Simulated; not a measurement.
# Ca4Cd2As4, r2SCAN: a self-consistent calculation at fixed positions

Program: an electronic-structure code (development build), plane waves with its own PAW datasets. The cell is strained, with displaced atoms. It was generated, and needn't be a real material.

## Input

Lengths are in Å, energies in eV and positions fractional. Keys for the starting density, mixing and convergence are left out.

```yaml
crystal:
  lattice:
    - [4.401734, -0.057087, -0.055136]
    - [2.310022, -8.389064, -0.016192]
    - [0.091229, 0.009844, -7.196956]
  atoms:
    - { symbol: Ca, position: [0.394952, 0.400535, 0.42798] }
    - { symbol: Ca, position: [0.782983, 0.581363, 0.975251] }
    - { symbol: Ca, position: [0.457448, 0.038987, 0.8043] }
    - { symbol: Ca, position: [0.558672, 0.931133, 0.306844] }
    - { symbol: Cd, position: [0.129867, 0.817679, 0.587383] }
    - { symbol: Cd, position: [0.882511, 0.222808, 0.088961] }
    - { symbol: As, position: [0.127028, 0.880372, 0.035914] }
    - { symbol: As, position: [0.824297, 0.129242, 0.452406] }
    - { symbol: As, position: [0.283579, 0.433236, 0.053921] }
    - { symbol: As, position: [0.661645, 0.610661, 0.511764] }
kpoints:
  mp_grid: { grid: [4, 2, 3], shift: [0.5, 0.5, 0.0] }
magnetization:
  spin_polarized: false
scf:
  occupations: { method: fermi_dirac }
  lower_state_search: "off"
hamiltonian:
  pseudopotentials: { kind: paw }
  xc: r2scan
basis:
  ecutwfc: 500
```

## Result

- Free energy: -43288.0135 eV per cell, -4328.8013 eV per atom (its zero depends on the PAW datasets)
- Energy extrapolated to zero smearing: -43288.0132 eV per cell
- Valence electrons: 140
- k-points at the start of the run: 12
- Spin: not polarised

Electrons near each atom are the smooth valence density's integral over a sphere (radii in Å: Ca 1.40, Cd 1.40, As 1.40). The spheres may overlap, only waves up to 11 Å⁻¹ are summed, and the values aren't ionic charges.

| Atom | Electrons |
|---|---|
| Ca 1 | 8.63 |
| Ca 2 | 8.61 |
| Ca 3 | 8.38 |
| Ca 4 | 8.56 |
| Cd 5 | 18.74 |
| Cd 6 | 18.73 |
| As 7 | 14.07 |
| As 8 | 14.23 |
| As 9 | 14.29 |
| As 10 | 14.13 |

Long-wave Fourier components of the smooth valence density, as its integral over the cell times exp(-iG·r), in electrons:

| h k l | d, Å | Re | Im |
|---|---|---|---|
| 0 1 0 | 8.358 | 8.93 | 2.06 |
| 0 0 1 | 7.195 | 0.00 | -13.5 |
| 0 1 -1 | 5.462 | 13.1 | -20.2 |
| 0 1 1 | 5.444 | -23.5 | -14.6 |
| 1 1 0 | 4.282 | 31.0 | -1.00 |
| 1 0 0 | 4.228 | 10.4 | 3.00 |
| 0 2 0 | 4.179 | 1.52 | 6.54 |
| 1 1 1 | 3.719 | -6.69 | -9.63 |
| 1 0 1 | 3.686 | 22.3 | -12.8 |
| 1 1 -1 | 3.642 | -9.10 | 1.07 |
| 0 2 -1 | 3.619 | -0.28 | 12.6 |
| 0 2 1 | 3.609 | 10.1 | 14.6 |
| 1 0 -1 | 3.606 | 4.36 | -10.3 |
| 0 0 2 | 3.598 | 53.2 | -18.7 |

This state isn't known to be the ground state.
